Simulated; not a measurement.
# GdKP6Cs2, r2SCAN: a self-consistent calculation at fixed positions

Program: an electronic-structure code (development build), plane waves with its own PAW datasets. The cell is a known structure type with other elements put in, at an estimated volume. It was generated, and needn't be a real material.

## Input

Lengths are in Å, energies in eV and positions fractional. Keys for the starting density, mixing and convergence are left out.

```yaml
crystal:
  lattice:
    - [0.0, 5.01365622, 5.01365622]
    - [5.01365622, 0.0, 5.01365622]
    - [5.01365622, 5.01365622, 0.0]
  atoms:
    - { symbol: Gd, position: [0.0, 0.0, 0.0] }
    - { symbol: K, position: [0.5, 0.5, 0.5] }
    - { symbol: P, position: [0.765, 0.235, 0.235] }
    - { symbol: P, position: [0.235, 0.765, 0.235] }
    - { symbol: P, position: [0.235, 0.765, 0.765] }
    - { symbol: P, position: [0.765, 0.235, 0.765] }
    - { symbol: P, position: [0.235, 0.235, 0.765] }
    - { symbol: P, position: [0.765, 0.765, 0.235] }
    - { symbol: Cs, position: [0.25, 0.25, 0.25] }
    - { symbol: Cs, position: [0.75, 0.75, 0.75] }
kpoints:
  mp_grid: { grid: [3, 3, 3], shift: [0.0, 0.0, 0.0] }
magnetization:
  spin_polarized: false
scf:
  occupations: { method: fermi_dirac }
  lower_state_search: standard
hamiltonian:
  pseudopotentials: { kind: paw }
  xc: r2scan
basis:
  ecutwfc: 500
```

## Result

- Free energy: -26800.7276 eV per cell, -2680.0728 eV per atom (its zero depends on the PAW datasets)
- Energy extrapolated to zero smearing: -26800.6224 eV per cell
- Valence electrons: 75
- k-points at the start of the run: 4
- Spin: not polarised

Electrons near each atom are the smooth valence density's integral over a sphere (radii in Å: Gd 1.40, K 1.40, P 1.39, Cs 1.40). The spheres may overlap, only waves up to 11 Å⁻¹ are summed, and the values aren't ionic charges.

| Atom | Electrons |
|---|---|
| Gd 1 | 17.00 |
| K 2 | 8.27 |
| P 3 | 4.31 |
| P 4 | 4.31 |
| P 5 | 4.31 |
| P 6 | 4.31 |
| P 7 | 4.31 |
| P 8 | 4.31 |
| Cs 9 | 6.74 |
| Cs 10 | 6.74 |

Long-wave Fourier components of the smooth valence density, as its integral over the cell times exp(-iG·r), in electrons:

| h k l | d, Å | Re | Im |
|---|---|---|---|
| 0 0 1 | 5.789 | 10.0 | 0.00 |
| 0 1 0 | 5.789 | 10.0 | 0.00 |
| 1 0 0 | 5.789 | 10.0 | 0.00 |
| 1 1 1 | 5.789 | 10.0 | 0.00 |
| 0 1 1 | 5.014 | 16.9 | 0.00 |
| 1 0 1 | 5.014 | 16.9 | 0.00 |
| 1 1 0 | 5.014 | 16.9 | 0.00 |
| 0 1 -1 | 3.545 | 21.3 | 0.00 |
| 1 0 -1 | 3.545 | 21.3 | 0.00 |
| 1 1 2 | 3.545 | 21.3 | 0.00 |
| 1 2 1 | 3.545 | 21.3 | 0.00 |
| 1 -1 0 | 3.545 | 21.3 | 0.00 |
| 2 1 1 | 3.545 | 21.3 | 0.00 |
| 0 1 2 | 3.023 | 5.12 | 0.00 |

This state isn't known to be the ground state.
